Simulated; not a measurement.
# Pd2InDy, PBE: a self-consistent calculation at fixed positions

Program: an electronic-structure code (development build), plane waves with its own PAW datasets. The cell is disordered. It was generated, and needn't be a real material.

## Input

Lengths are in Å, energies in eV and positions fractional. Keys for the starting density, mixing and convergence are left out.

```yaml
crystal:
  lattice:
    - [4.416847, -0.212283, 0.666949]
    - [-0.519451, 4.258697, 0.290514]
    - [0.294869, -0.87737, 4.506881]
  atoms:
    - { symbol: Pd, position: [0.3377, 0.679548, 0.812195] }
    - { symbol: Pd, position: [0.911317, 0.00405, 0.733501] }
    - { symbol: In, position: [0.068962, 0.522795, 0.349081] }
    - { symbol: Dy, position: [0.515229, 0.08728, 0.325618] }
kpoints:
  mp_grid: { grid: [4, 4, 4], shift: [0.0, 0.0, 0.0] }
magnetization:
  spin_polarized: false
scf:
  occupations: { method: fermi_dirac }
  lower_state_search: "off"
hamiltonian:
  pseudopotentials: { kind: paw }
  xc: pbe
basis:
  ecutwfc: 420
```

## Result

- Free energy: -30146.1264 eV per cell, -7536.5316 eV per atom (its zero depends on the PAW datasets)
- Energy extrapolated to zero smearing: -30145.7123 eV per cell
- Valence electrons: 69
- k-points at the start of the run: 36
- Spin: not polarised

Electrons near each atom are the smooth valence density's integral over a sphere (radii in Å: Pd 1.40, In 1.40, Dy 1.40). The spheres may overlap, only waves up to 11 Å⁻¹ are summed, and the values aren't ionic charges.

| Atom | Electrons |
|---|---|
| Pd 1 | 17.37 |
| Pd 2 | 17.33 |
| In 3 | 11.73 |
| Dy 4 | 18.02 |

Long-wave Fourier components of the smooth valence density, as its integral over the cell times exp(-iG·r), in electrons:

| h k l | d, Å | Re | Im |
|---|---|---|---|
| 0 0 1 | 4.467 | -8.92 | 6.16 |
| 1 0 0 | 4.326 | -1.93 | -7.31 |
| 0 1 0 | 4.226 | 11.8 | 5.95 |
| 1 0 1 | 3.479 | -0.24 | 7.24 |
| 1 -1 0 | 3.245 | -16.1 | 13.6 |
| 0 1 -1 | 3.236 | 11.3 | 3.08 |
| 1 -1 1 | 2.967 | -12.4 | 23.9 |
| 0 1 1 | 2.928 | -17.9 | 9.63 |
| 1 1 0 | 2.841 | 4.91 | 15.6 |
| 1 0 -1 | 2.834 | -2.90 | -12.5 |
| 1 1 1 | 2.472 | 14.4 | 23.3 |
| 1 -1 -1 | 2.380 | 19.8 | -12.5 |
| 1 1 -1 | 2.329 | 4.75 | -32.9 |
| 0 0 2 | 2.234 | -22.0 | 17.5 |

This state isn't known to be the ground state.
